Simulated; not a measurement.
# Cu8Ba2S6, LDA +U: a self-consistent calculation at fixed positions

Program: an electronic-structure code (development build), plane waves with its own PAW datasets. The cell is strained, with displaced atoms. It was generated, and needn't be a real material.

## Input

Lengths are in Å, energies in eV and positions fractional. Keys for the starting density, mixing and convergence are left out.

```yaml
crystal:
  lattice:
    - [4.095988, -0.023686, -0.017296]
    - [2.088451, -7.100385, -0.12647]
    - [0.044209, -0.176316, -10.71589]
  atoms:
    - { symbol: Cu, position: [0.10552, 0.780219, 0.461151] }
    - { symbol: Cu, position: [0.894748, 0.210559, 0.972458] }
    - { symbol: Cu, position: [0.884764, 0.213313, 0.532154] }
    - { symbol: Cu, position: [0.120656, 0.783963, 0.032755] }
    - { symbol: Ba, position: [0.254228, 0.511626, 0.747823] }
    - { symbol: Ba, position: [0.753623, 0.494858, 0.250049] }
    - { symbol: S, position: [0.086179, 0.859461, 0.252494] }
    - { symbol: S, position: [0.938709, 0.133949, 0.754489] }
    - { symbol: S, position: [0.656907, 0.697498, 0.551483] }
    - { symbol: S, position: [0.349882, 0.302767, 0.057381] }
    - { symbol: S, position: [0.346646, 0.304674, 0.439015] }
    - { symbol: S, position: [0.647879, 0.695824, 0.942307] }
    - { symbol: Cu, position: [0.49626, 0.000843, 0.630379] }
    - { symbol: Cu, position: [0.515603, 0.995713, 0.129459] }
    - { symbol: Cu, position: [0.482839, 0.997266, 0.370857] }
    - { symbol: Cu, position: [0.486396, 0.995628, 0.877449] }
kpoints:
  mp_grid: { grid: [5, 3, 2], shift: [0.5, 0.0, 0.5] }
magnetization:
  spin_polarized: true
scf:
  occupations: { method: fermi_dirac }
hamiltonian:
  pseudopotentials: { kind: paw }
  xc: lda
  hubbard:
    projectors: all-electron-ortho-atomic
    sites: [{ species: Cu, l: d, u_eff: 4.21 }]
basis:
  ecutwfc: 420
```

## Result

- Free energy: -69228.8207 eV per cell, -4326.8013 eV per atom (its zero depends on the PAW datasets)
- Energy extrapolated to zero smearing: -69228.8205 eV per cell
- Valence electrons: 208
- k-points at the start of the run: 15
- Spin: collinear, with every site's spin moment under 0.01 μB

Electrons near each atom are the smooth valence density's integral over a sphere (radii in Å: Cu 1.40, Ba 1.40, S 1.32). The spheres may overlap, only waves up to 11 Å⁻¹ are summed, and the values aren't ionic charges.

| Atom | Electrons |
|---|---|
| Cu 1 | 18.68 |
| Cu 2 | 18.57 |
| Cu 3 | 18.53 |
| Cu 4 | 18.54 |
| Ba 5 | 7.34 |
| Ba 6 | 7.36 |
| S 7 | 5.33 |
| S 8 | 5.29 |
| S 9 | 5.34 |
| S 10 | 5.34 |
| S 11 | 5.33 |
| S 12 | 5.38 |
| Cu 13 | 18.43 |
| Cu 14 | 18.51 |
| Cu 15 | 18.49 |
| Cu 16 | 18.55 |

Long-wave Fourier components of the smooth valence density, as its integral over the cell times exp(-iG·r), in electrons:

| h k l | d, Å | Re | Im |
|---|---|---|---|
| 0 0 1 | 10.711 | 0.81 | -2.14 |
| 0 1 0 | 7.085 | 71.7 | 1.94 |
| 0 1 1 | 6.001 | 16.0 | 0.10 |
| 0 1 -1 | 5.822 | -13.0 | 0.45 |
| 0 0 2 | 5.356 | 52.2 | 0.96 |
| 0 1 2 | 4.342 | 10.2 | -0.62 |
| 0 1 -2 | 4.206 | 14.9 | -0.96 |
| 1 1 0 | 3.946 | -14.2 | -2.91 |
| 1 0 0 | 3.923 | -17.1 | -2.84 |
| 1 1 1 | 3.724 | 6.70 | -1.21 |
| 1 0 -1 | 3.685 | 4.25 | -0.01 |
| 1 1 -1 | 3.683 | -5.51 | -1.03 |
| 1 0 1 | 3.682 | -5.90 | -0.76 |
| 0 0 3 | 3.570 | 3.33 | -1.90 |

This state isn't known to be the ground state.
